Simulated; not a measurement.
# Ni4Yb2, PBE: a self-consistent calculation at fixed positions

Program: an electronic-structure code (development build), plane waves with its own PAW datasets. The cell is a known structure type with other elements put in, then strained and with its atoms displaced. It was generated, and needn't be a real material.

## Input

Lengths are in Å, energies in eV and positions fractional. Keys for the starting density, mixing and convergence are left out.

```yaml
crystal:
  lattice:
    - [-0.09665, 3.519583, 3.526288]
    - [3.486037, -0.036069, 3.465707]
    - [3.528973, 3.501937, -0.079005]
  atoms:
    - { symbol: Ni, position: [0.519068, 0.657228, 0.654581] }
    - { symbol: Ni, position: [0.119919, 0.677483, 0.606827] }
    - { symbol: Ni, position: [0.55484, 0.642009, 0.126578] }
    - { symbol: Ni, position: [0.527477, 0.136079, 0.672332] }
    - { symbol: Yb, position: [0.025134, 0.059283, 0.976552] }
    - { symbol: Yb, position: [0.265854, 0.251202, 0.266293] }
kpoints:
  mp_grid: { grid: [4, 5, 4], shift: [0.0, 0.5, 0.0] }
magnetization:
  spin_polarized: false
scf:
  occupations: { method: fermi_dirac }
  lower_state_search: "off"
hamiltonian:
  pseudopotentials: { kind: paw }
  xc: pbe
basis:
  ecutwfc: 420
```

## Result

- Free energy: -50948.8350 eV per cell, -8491.4725 eV per atom (its zero depends on the PAW datasets)
- Energy extrapolated to zero smearing: -50948.6395 eV per cell
- Valence electrons: 120
- k-points at the start of the run: 42
- Spin: not polarised

Electrons near each atom are the smooth valence density's integral over a sphere (radii in Å: Ni 1.38, Yb 1.40). The spheres may overlap, only waves up to 11 Å⁻¹ are summed, and the values aren't ionic charges.

| Atom | Electrons |
|---|---|
| Ni 1 | 18.10 |
| Ni 2 | 18.00 |
| Ni 3 | 17.89 |
| Ni 4 | 18.01 |
| Yb 5 | 22.40 |
| Yb 6 | 22.40 |

Long-wave Fourier components of the smooth valence density, as its integral over the cell times exp(-iG·r), in electrons:

| h k l | d, Å | Re | Im |
|---|---|---|---|
| 1 0 0 | 4.154 | -16.8 | -23.1 |
| 0 0 1 | 4.127 | -0.15 | 8.65 |
| 0 1 0 | 4.061 | 2.90 | 0.93 |
| 1 1 1 | 4.006 | 1.78 | -10.7 |
| 0 1 1 | 3.553 | -2.07 | -1.67 |
| 1 1 0 | 3.533 | 5.69 | -7.59 |
| 1 0 1 | 3.528 | 3.42 | 4.29 |
| 1 0 -1 | 2.556 | 21.0 | 10.4 |
| 1 -1 0 | 2.523 | 26.2 | 5.45 |
| 0 1 -1 | 2.504 | 26.2 | -12.9 |
| 2 1 1 | 2.490 | 23.6 | -2.11 |
| 1 1 2 | 2.485 | 28.4 | -14.2 |
| 1 2 1 | 2.458 | 22.7 | -19.3 |
| 1 -1 -1 | 2.172 | 21.8 | 34.4 |

This state isn't known to be the ground state.
